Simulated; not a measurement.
# K2PtCl4, PBE: a self-consistent calculation at fixed positions

Program: an electronic-structure code (development build), plane waves with its own PAW datasets. The cell is a known structure type with other elements put in, then strained and with its atoms displaced. It was generated, and needn't be a real material.

## Input

Lengths are in Å, energies in eV and positions fractional. Keys for the starting density, mixing and convergence are left out.

```yaml
crystal:
  lattice:
    - [7.111101, -0.00905, -0.015877]
    - [-0.00905, 7.176232, -0.057425]
    - [-0.009247, -0.033443, 4.12648]
  atoms:
    - { symbol: K, position: [0.997736, 0.509403, 0.543092] }
    - { symbol: K, position: [0.510973, 0.988378, 0.465727] }
    - { symbol: Pt, position: [0.985125, 0.010857, 0.012858] }
    - { symbol: Cl, position: [0.192245, 0.204769, 0.001497] }
    - { symbol: Cl, position: [0.771053, 0.246962, 0.969012] }
    - { symbol: Cl, position: [0.766022, 0.799838, 0.022344] }
    - { symbol: Cl, position: [0.271197, 0.780443, 0.032925] }
kpoints:
  mp_grid: { grid: [3, 3, 4], shift: [0.0, 0.0, 0.0] }
magnetization:
  spin_polarized: false
scf:
  occupations: { method: fermi_dirac }
  lower_state_search: "off"
hamiltonian:
  pseudopotentials: { kind: paw }
  xc: pbe
basis:
  ecutwfc: 420
```

## Result

- Free energy: -19924.4946 eV per cell, -2846.3564 eV per atom (its zero depends on the PAW datasets)
- Energy extrapolated to zero smearing: -19924.4942 eV per cell
- Valence electrons: 64
- k-points at the start of the run: 19
- Spin: not polarised

Electrons near each atom are the smooth valence density's integral over a sphere (radii in Å: K 1.40, Pt 1.40, Cl 1.28). The spheres may overlap, only waves up to 11 Å⁻¹ are summed, and the values aren't ionic charges.

| Atom | Electrons |
|---|---|
| K 1 | 7.81 |
| K 2 | 7.85 |
| Pt 3 | 17.44 |
| Cl 4 | 6.61 |
| Cl 5 | 6.27 |
| Cl 6 | 6.43 |
| Cl 7 | 6.18 |

Long-wave Fourier components of the smooth valence density, as its integral over the cell times exp(-iG·r), in electrons:

| h k l | d, Å | Re | Im |
|---|---|---|---|
| 0 1 0 | 7.176 | 21.3 | -0.20 |
| 1 0 0 | 7.111 | 19.0 | 2.50 |
| 1 -1 0 | 5.057 | 0.69 | 5.03 |
| 1 1 0 | 5.044 | 2.08 | -2.86 |
| 0 0 1 | 4.126 | 20.5 | -1.55 |
| 0 1 -1 | 3.602 | 13.4 | 2.42 |
| 0 2 0 | 3.588 | 8.24 | 0.14 |
| 1 0 -1 | 3.576 | 15.2 | -1.08 |
| 1 0 1 | 3.562 | 13.2 | 2.84 |
| 2 0 0 | 3.555 | 7.82 | 1.97 |
| 0 1 1 | 3.552 | 17.6 | -5.81 |
| 1 1 -1 | 3.217 | 22.4 | -1.63 |
| 1 -1 1 | 3.210 | 21.9 | 1.23 |
| 1 -2 0 | 3.207 | 12.4 | 4.87 |

This state isn't known to be the ground state.
